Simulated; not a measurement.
# Bi2K6, PBE0: a self-consistent calculation at fixed positions

Program: an electronic-structure code (development build), plane waves with its own PAW datasets. The cell is a crystal's, with a point defect. It was generated, and needn't be a real material.

## Input

Lengths are in Å, energies in eV and positions fractional. Keys for the starting density, mixing and convergence are left out.

```yaml
crystal:
  lattice:
    - [3.140846, 5.481634, 0.024645]
    - [-3.111843, 5.464889, 0.016271]
    - [0.014818, 0.041805, 11.017796]
  atoms:
    - { symbol: Bi, position: [0.357689, 0.322861, 0.241336] }
    - { symbol: K, position: [0.632725, 0.62992, 0.746343] }
    - { symbol: K, position: [0.994036, 0.009149, 0.240681] }
    - { symbol: K, position: [0.032276, 0.011688, 0.732146] }
    - { symbol: K, position: [0.337265, 0.33152, 0.586096] }
    - { symbol: K, position: [0.632183, 0.638151, 0.072735] }
    - { symbol: Bi, position: [0.357309, 0.317827, 0.916991] }
    - { symbol: K, position: [0.633246, 0.696566, 0.422538] }
kpoints:
  mp_grid: { grid: [2, 2, 1], shift: [0, 0, 0] }
magnetization:
  spin_polarized: false
scf:
  occupations: { method: fermi_dirac }
hamiltonian:
  pseudopotentials: { kind: paw }
  xc: pbe0
basis:
  ecutwfc: 420
```

## Result

The hybrid ran on the mesh above. Its free energy and density were then corrected to a 4×4×2 mesh, by adding the change that a PBE run showed between the two meshes.

- Free energy: -34028.5364 eV per cell, -4253.5670 eV per atom (its zero depends on the PAW datasets)
- Valence electrons: 84
- k-points at the start of the run: 4
- Spin: not polarised

Electrons near each atom are the smooth valence density's integral over a sphere (radii in Å: Bi 1.40, K 1.40). The spheres may overlap, only waves up to 11 Å⁻¹ are summed, and the values aren't ionic charges.

| Atom | Electrons |
|---|---|
| Bi 1 | 12.82 |
| K 2 | 7.84 |
| K 3 | 7.83 |
| K 4 | 7.83 |
| K 5 | 7.84 |
| K 6 | 7.81 |
| Bi 7 | 12.78 |
| K 8 | 7.82 |

Long-wave Fourier components of the smooth valence density, as the integral over the cell of the density times exp(-iG·r), in electrons:

| h k l | d, Å | Re | Im |
|---|---|---|---|
| 0 0 1 | 11.018 | 5.52 | -2.16 |
| 0 0 2 | 5.509 | -15.7 | 0.80 |
| 1 1 0 | 5.473 | -5.07 | 5.83 |
| 1 0 0 | 5.442 | -19.2 | -10.6 |
| 0 1 0 | 5.417 | -11.5 | -12.0 |
| 1 1 1 | 4.916 | 4.73 | 5.66 |
| 1 0 1 | 4.891 | -4.35 | -1.93 |
| 1 1 -1 | 4.887 | -5.21 | 2.37 |
| 1 0 -1 | 4.867 | -3.73 | -4.42 |
| 0 1 1 | 4.864 | -5.37 | -6.33 |
| 0 1 -1 | 4.858 | -2.22 | -4.88 |
| 1 1 2 | 3.897 | -16.0 | -5.77 |
| 1 0 2 | 3.883 | -9.68 | -0.71 |
| 1 1 -2 | 3.868 | -9.54 | 3.60 |

This state isn't known to be the ground state.
